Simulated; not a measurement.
# Se4Rh2NiF6ZrV, r2SCAN: a self-consistent calculation at fixed positions

Program: an electronic-structure code (development build), plane waves with its own PAW datasets. The cell is a stack of two films. It was generated, and needn't be a real material.

## Input

Lengths are in Å, energies in eV and positions fractional. Keys for the starting density, mixing and convergence are left out.

```yaml
crystal:
  lattice:
    - [5.988468, 0.000724, -0.002861]
    - [2.886286, -5.33923, 0.00581]
    - [-0.004204, -0.011883, 8.844016]
  atoms:
    - { symbol: Se, position: [0.191557, 0.474945, 0.269008] }
    - { symbol: Se, position: [0.054018, 0.023203, 0.154657] }
    - { symbol: Se, position: [0.600979, 0.613912, 0.07192] }
    - { symbol: Se, position: [0.641192, 0.950859, 0.37558] }
    - { symbol: Rh, position: [0.868782, 0.822645, 0.124606] }
    - { symbol: Rh, position: [0.365534, 0.772195, 0.328582] }
    - { symbol: Ni, position: [0.647487, 0.249913, 0.219991] }
    - { symbol: F, position: [0.816287, 0.737862, 0.776255] }
    - { symbol: F, position: [0.343158, 0.717004, 0.762943] }
    - { symbol: F, position: [0.183491, 0.998866, 0.546577] }
    - { symbol: F, position: [0.653856, 0.054315, 0.531506] }
    - { symbol: F, position: [0.334143, 0.240603, 0.760408] }
    - { symbol: F, position: [0.637354, 0.593239, 0.560671] }
    - { symbol: Zr, position: [0.51549, 0.894596, 0.654272] }
    - { symbol: V, position: [0.202577, 0.546927, 0.888171] }
kpoints:
  mp_grid: { grid: [4, 4, 2], shift: [0.0, 0.0, 0.5] }
magnetization:
  spin_polarized: false
scf:
  occupations: { method: fermi_dirac, width: 0.0613 }
  lower_state_search: "off"
hamiltonian:
  pseudopotentials: { kind: paw }
  xc: r2scan
basis:
  ecutwfc: 500
```

## Result

- Free energy: -52558.1970 eV per cell, -3503.8798 eV per atom (its zero depends on the PAW datasets)
- Energy extrapolated to zero smearing: -52558.1309 eV per cell
- Valence electrons: 183
- k-points at the start of the run: 16
- Spin: not polarised

Electrons near each atom are the smooth valence density's integral over a sphere (radii in Å: Se 1.40, Rh 1.40, Ni 1.38, F 0.96, Zr 1.40, V 1.40). The spheres may overlap, only waves up to 11 Å⁻¹ are summed, and the values aren't ionic charges.

| Atom | Electrons |
|---|---|
| Se 1 | 15.05 |
| Se 2 | 15.86 |
| Se 3 | 15.04 |
| Se 4 | 16.90 |
| Rh 5 | 16.92 |
| Rh 6 | 16.31 |
| Ni 7 | 17.94 |
| F 8 | 6.79 |
| F 9 | 6.80 |
| F 10 | 6.75 |
| F 11 | 7.14 |
| F 12 | 6.78 |
| F 13 | 6.83 |
| Zr 14 | 11.11 |
| V 15 | 11.86 |

Long-wave Fourier components of the smooth valence density, as its integral over the cell times exp(-iG·r), in electrons:

| h k l | d, Å | Re | Im |
|---|---|---|---|
| 0 0 1 | 8.844 | 2.49 | -44.6 |
| 0 1 0 | 5.340 | 13.4 | 36.8 |
| 1 0 0 | 5.268 | -26.4 | 3.83 |
| 1 1 0 | 5.178 | 2.39 | 14.1 |
| 0 1 1 | 4.577 | -28.7 | -6.79 |
| 0 1 -1 | 4.566 | -18.8 | 12.5 |
| 1 0 -1 | 4.530 | 8.79 | 5.68 |
| 1 0 1 | 4.522 | 38.0 | -2.70 |
| 1 1 1 | 4.469 | 26.0 | -13.3 |
| 1 1 -1 | 4.467 | 1.78 | 34.0 |
| 0 0 2 | 4.422 | -35.3 | -18.4 |
| 0 1 2 | 3.410 | 2.37 | -6.35 |
| 0 1 -2 | 3.401 | 7.35 | 23.2 |
| 1 0 -2 | 3.391 | -24.7 | 26.0 |

This state isn't known to be the ground state.
